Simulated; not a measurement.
# Te2F6Cu2, r2SCAN: a self-consistent calculation at fixed positions

Program: an electronic-structure code (development build), plane waves with its own PAW datasets. The cell is a known structure type with other elements put in, at an estimated volume. It was generated, and needn't be a real material.

## Input

Lengths are in Å, energies in eV and positions fractional. Keys for the starting density, mixing and convergence are left out.

```yaml
crystal:
  lattice:
    - [-2.886967, 2.886967, 3.863699]
    - [2.886967, -2.886967, 3.863699]
    - [2.886967, 2.886967, -3.863699]
  atoms:
    - { symbol: Te, position: [0.0, 0.0, 0.0] }
    - { symbol: Te, position: [0.5, 0.5, 0.0] }
    - { symbol: F, position: [0.72768, 0.22768, 0.95536] }
    - { symbol: F, position: [0.22768, 0.27232, 0.5] }
    - { symbol: F, position: [0.27232, 0.77232, 0.04464] }
    - { symbol: F, position: [0.77232, 0.72768, 0.5] }
    - { symbol: Cu, position: [0.5, 0.0, 0.5] }
    - { symbol: Cu, position: [0.0, 0.5, 0.5] }
    - { symbol: F, position: [0.75, 0.25, 0.5] }
    - { symbol: F, position: [0.25, 0.75, 0.5] }
kpoints:
  mp_grid: { grid: [4, 4, 5], shift: [0.5, 0.5, 0.5] }
magnetization:
  spin_polarized: false
scf:
  occupations: { method: gaussian, width: 0.0276 }
  lower_state_search: "off"
hamiltonian:
  pseudopotentials: { kind: paw }
  xc: r2scan
basis:
  ecutwfc: 500
```

## Result

- Free energy: -32099.2407 eV per cell, -3209.9241 eV per atom (its zero depends on the PAW datasets)
- Energy extrapolated to zero smearing: -32099.2394 eV per cell
- Valence electrons: 112
- k-points at the start of the run: 26
- Spin: not polarised

Electrons near each atom are the smooth valence density's integral over a sphere (radii in Å: Te 1.40, F 0.96, Cu 1.40). The spheres may overlap, only waves up to 11 Å⁻¹ are summed, and the values aren't ionic charges.

| Atom | Electrons |
|---|---|
| Te 1 | 14.32 |
| Te 2 | 14.32 |
| F 3 | 6.88 |
| F 4 | 6.88 |
| F 5 | 6.88 |
| F 6 | 6.88 |
| Cu 7 | 19.51 |
| Cu 8 | 19.51 |
| F 9 | 6.76 |
| F 10 | 6.76 |

Long-wave Fourier components of the smooth valence density, as its integral over the cell times exp(-iG·r), in electrons:

| h k l | d, Å | Re | Im |
|---|---|---|---|
| 0 0 1 | 4.083 | -22.1 | 0.00 |
| 1 -1 0 | 4.083 | -22.0 | 0.00 |
| 1 1 -1 | 3.864 | 65.2 | 0.00 |
| 1 -1 1 | 2.887 | 37.5 | 0.00 |
| 1 -1 -1 | 2.887 | 37.5 | 0.00 |
| 0 2 -1 | 2.806 | -0.84 | 0.00 |
| 1 1 0 | 2.806 | -0.85 | 0.00 |
| 1 1 -2 | 2.806 | -0.84 | 0.00 |
| 2 0 -1 | 2.806 | -0.84 | 0.00 |
| 0 1 1 | 2.449 | 5.21 | 0.00 |
| 0 1 -2 | 2.449 | -5.21 | 0.00 |
| 1 0 1 | 2.449 | -5.21 | 0.00 |
| 1 0 -2 | 2.449 | 5.21 | 0.00 |
| 1 -2 0 | 2.449 | -5.21 | 0.00 |

This state isn't known to be the ground state.
